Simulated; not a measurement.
# Se8B2, a composed functional: a self-consistent calculation at fixed positions

Program: an electronic-structure code (development build), plane waves with its own PAW datasets. The cell is a known structure type with other elements put in, then strained and with its atoms displaced. It was generated, and needn't be a real material.

## Input

Lengths are in Å, energies in eV and positions fractional. Keys for the starting density, mixing and convergence are left out.

```yaml
crystal:
  lattice:
    - [4.88306, 0.030599, 0.036499]
    - [0.030599, 4.873028, -0.058942]
    - [0.076379, -0.123342, 9.880932]
  atoms:
    - { symbol: Se, position: [0.066144, 0.003112, 0.996052] }
    - { symbol: Se, position: [0.508842, 0.493792, 0.991728] }
    - { symbol: Se, position: [0.044875, 0.507652, 0.451781] }
    - { symbol: Se, position: [0.52235, 0.037681, 0.47451] }
    - { symbol: B, position: [0.032892, 0.468478, 0.167515] }
    - { symbol: B, position: [0.505956, 0.044958, 0.808364] }
    - { symbol: Se, position: [0.998731, 0.985043, 0.325089] }
    - { symbol: Se, position: [0.525951, 0.494097, 0.366186] }
    - { symbol: Se, position: [0.530965, 0.523185, 0.698473] }
    - { symbol: Se, position: [0.93207, 0.992389, 0.677926] }
kpoints:
  mp_grid: { grid: [4, 4, 2], shift: [0.0, 0.0, 0.0] }
magnetization:
  spin_polarized: false
scf:
  occupations: { method: gaussian, width: 0.0596 }
  lower_state_search: "off"
hamiltonian:
  pseudopotentials: { kind: paw }
  xc:
    exchange: { pbe: { weight: 1.0, kappa: 0.921, mu: 0.1113 } }
    correlation: lda
basis:
  ecutwfc: 420
```

## Result

- Free energy: -43896.4756 eV per cell, -4389.6476 eV per atom (its zero depends on the PAW datasets)
- Energy extrapolated to zero smearing: -43896.4668 eV per cell
- Valence electrons: 134
- k-points at the start of the run: 20
- Spin: not polarised

Electrons near each atom are the smooth valence density's integral over a sphere (radii in Å: Se 1.40, B 1.15). The spheres may overlap, only waves up to 11 Å⁻¹ are summed, and the values aren't ionic charges.

| Atom | Electrons |
|---|---|
| Se 1 | 14.59 |
| Se 2 | 14.59 |
| Se 3 | 14.88 |
| Se 4 | 14.82 |
| B 5 | 1.99 |
| B 6 | 2.03 |
| Se 7 | 14.76 |
| Se 8 | 14.96 |
| Se 9 | 14.67 |
| Se 10 | 14.68 |

Long-wave Fourier components of the smooth valence density, as its integral over the cell times exp(-iG·r), in electrons:

| h k l | d, Å | Re | Im |
|---|---|---|---|
| 0 0 1 | 9.878 | -25.4 | -2.36 |
| 0 0 2 | 4.939 | 19.7 | 19.2 |
| 1 0 0 | 4.882 | -2.26 | 3.56 |
| 0 1 0 | 4.872 | -0.32 | -0.92 |
| 0 1 -1 | 4.413 | 2.57 | -2.27 |
| 1 0 1 | 4.404 | -5.21 | -16.7 |
| 1 0 -1 | 4.350 | 8.12 | 1.25 |
| 0 1 1 | 4.327 | -0.84 | 2.56 |
| 0 1 -2 | 3.512 | -4.24 | 1.22 |
| 1 0 2 | 3.499 | -0.89 | -13.9 |
| 1 1 0 | 3.471 | 42.3 | 4.63 |
| 1 0 -2 | 3.446 | -9.81 | -6.58 |
| 1 -1 0 | 3.427 | 42.2 | -3.42 |
| 0 1 2 | 3.426 | -0.94 | -10.6 |

This state isn't known to be the ground state.
